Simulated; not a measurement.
# MnO3La, PBE +U: a self-consistent calculation at fixed positions

Program: an electronic-structure code (development build), plane waves with its own PAW datasets. The cell is a known structure type with other elements put in, at an estimated volume. It was generated, and needn't be a real material.

## Input

Lengths are in Å, energies in eV and positions fractional. Keys for the starting density, mixing and convergence are left out.

```yaml
crystal:
  lattice:
    - [3.95709522, 0.0, 0.0]
    - [0.0, 3.95709522, 0.0]
    - [0.0, 0.0, 3.95709522]
  atoms:
    - { symbol: Mn, position: [0.0, 0.0, 0.0], spin: 4.0 }
    - { symbol: O, position: [0.5, 0.0, 0.0] }
    - { symbol: O, position: [0.0, 0.5, 0.0] }
    - { symbol: O, position: [0.0, 0.0, 0.5] }
    - { symbol: La, position: [0.5, 0.5, 0.5] }
kpoints:
  mp_grid: { grid: [5, 5, 5], shift: [0.5, 0.5, 0.5] }
magnetization:
  spin_polarized: true
scf:
  occupations: { method: fermi_dirac, width: 0.0168 }
hamiltonian:
  pseudopotentials: { kind: paw }
  xc: pbe
  hubbard:
    projectors: all-electron-ortho-atomic
    sites: [{ species: Mn, l: d, u_eff: 6.72 }]
basis:
  ecutwfc: 420
```

## Result

- Free energy: -11853.6922 eV per cell, -2370.7384 eV per atom (its zero depends on the PAW datasets)
- Energy extrapolated to zero smearing: -11853.6914 eV per cell
- Valence electrons: 44
- k-points at the start of the run: 10
- Spin: collinear
- Total spin moment of the cell: about 4.0 μB

Electrons near each atom are the smooth valence density's integral over a sphere (radii in Å: Mn 1.40, O 0.95, La 1.40). The spheres may overlap, only waves up to 11 Å⁻¹ are summed, and the values aren't ionic charges. The spin moments are the program's own, from other spheres that don't overlap.

| Atom | Electrons | Spin moment, μB |
|---|---|---|
| Mn 1 | 15.17 | 3.65 |
| O 2 | 5.70 | -0.09 |
| O 3 | 5.70 | -0.09 |
| O 4 | 5.70 | -0.09 |
| La 5 | 8.05 | 0.02 |

Eigenvalues of the Hubbard occupation matrices (spin up; spin down):

- Mn 1 3d: 0.81 0.81 1.00 1.00 1.00; 0.05 0.05 0.05 0.15 0.15

Long-wave Fourier components of the smooth valence density, as its integral over the cell times exp(-iG·r), in electrons:

| h k l | d, Å | Re | Im |
|---|---|---|---|
| 0 0 1 | 3.957 | 11.1 | 0.00 |
| 0 1 0 | 3.957 | 11.1 | 0.00 |
| 1 0 0 | 3.957 | 11.1 | 0.00 |
| 0 1 1 | 2.798 | 9.02 | 0.00 |
| 0 1 -1 | 2.798 | 9.02 | 0.00 |
| 1 0 1 | 2.798 | 9.02 | 0.00 |
| 1 0 -1 | 2.798 | 9.02 | 0.00 |
| 1 1 0 | 2.798 | 9.02 | 0.00 |
| 1 -1 0 | 2.798 | 9.02 | 0.00 |
| 1 1 1 | 2.285 | -4.49 | 0.00 |
| 1 1 -1 | 2.285 | -4.49 | 0.00 |
| 1 -1 1 | 2.285 | -4.49 | 0.00 |
| 1 -1 -1 | 2.285 | -4.49 | 0.00 |
| 0 0 2 | 1.978 | 17.7 | 0.00 |

This state isn't known to be the ground state.
